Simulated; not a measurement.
# Cd2O2, r2SCAN: a self-consistent calculation at fixed positions

Program: an electronic-structure code (development build), plane waves with its own PAW datasets. The cell is a known structure type with other elements put in, then strained and with its atoms displaced. It was generated, and needn't be a real material.

## Input

Lengths are in Å, energies in eV and positions fractional. Keys for the starting density, mixing and convergence are left out.

```yaml
crystal:
  lattice:
    - [2.943447, 1.692184, -0.011667]
    - [2.954903, -1.711874, -0.026862]
    - [0.166604, -0.026287, -5.851826]
  atoms:
    - { symbol: Cd, position: [0.994405, 0.998701, 0.953403] }
    - { symbol: Cd, position: [0.498756, 0.513074, 0.500791] }
    - { symbol: O, position: [0.307324, 0.279746, 0.215414] }
    - { symbol: O, position: [0.605766, 0.61132, 0.831636] }
kpoints:
  mp_grid: { grid: [6, 6, 3], shift: [0.5, 0.0, 0.0] }
magnetization:
  spin_polarized: false
scf:
  occupations: { method: fermi_dirac, width: 0.0337 }
  lower_state_search: "off"
hamiltonian:
  pseudopotentials: { kind: paw }
  xc: r2scan
basis:
  ecutwfc: 500
```

## Result

- Free energy: -17671.2752 eV per cell, -4417.8188 eV per atom (its zero depends on the PAW datasets)
- Energy extrapolated to zero smearing: -17671.2752 eV per cell
- Valence electrons: 52
- k-points at the start of the run: 54
- Spin: not polarised

Electrons near each atom are the smooth valence density's integral over a sphere (radii in Å: Cd 1.40, O 0.95). The spheres may overlap, only waves up to 11 Å⁻¹ are summed, and the values aren't ionic charges.

| Atom | Electrons |
|---|---|
| Cd 1 | 19.12 |
| Cd 2 | 18.78 |
| O 3 | 5.54 |
| O 4 | 5.80 |

Long-wave Fourier components of the smooth valence density, as the integral over the cell of the density times exp(-iG·r), in electrons:

| h k l | d, Å | Re | Im |
|---|---|---|---|
| 0 0 1 | 5.850 | 3.32 | 4.51 |
| 0 1 0 | 2.956 | -4.18 | -0.28 |
| 1 1 0 | 2.947 | 23.6 | -2.45 |
| 1 0 0 | 2.940 | -5.06 | -1.02 |
| 0 0 2 | 2.925 | 17.8 | 9.15 |
| 1 1 1 | 2.670 | 4.69 | 7.78 |
| 0 1 1 | 2.666 | 16.1 | 1.03 |
| 1 0 1 | 2.637 | 16.1 | 3.00 |
| 1 0 -1 | 2.616 | 28.0 | -1.09 |
| 0 1 -1 | 2.612 | 28.3 | -1.91 |
| 1 1 -1 | 2.596 | -6.13 | -7.75 |
| 1 1 2 | 2.114 | 23.6 | 6.89 |
| 0 1 2 | 2.106 | -2.93 | 6.38 |
| 1 0 2 | 2.084 | -2.45 | 5.71 |

This state isn't known to be the ground state.
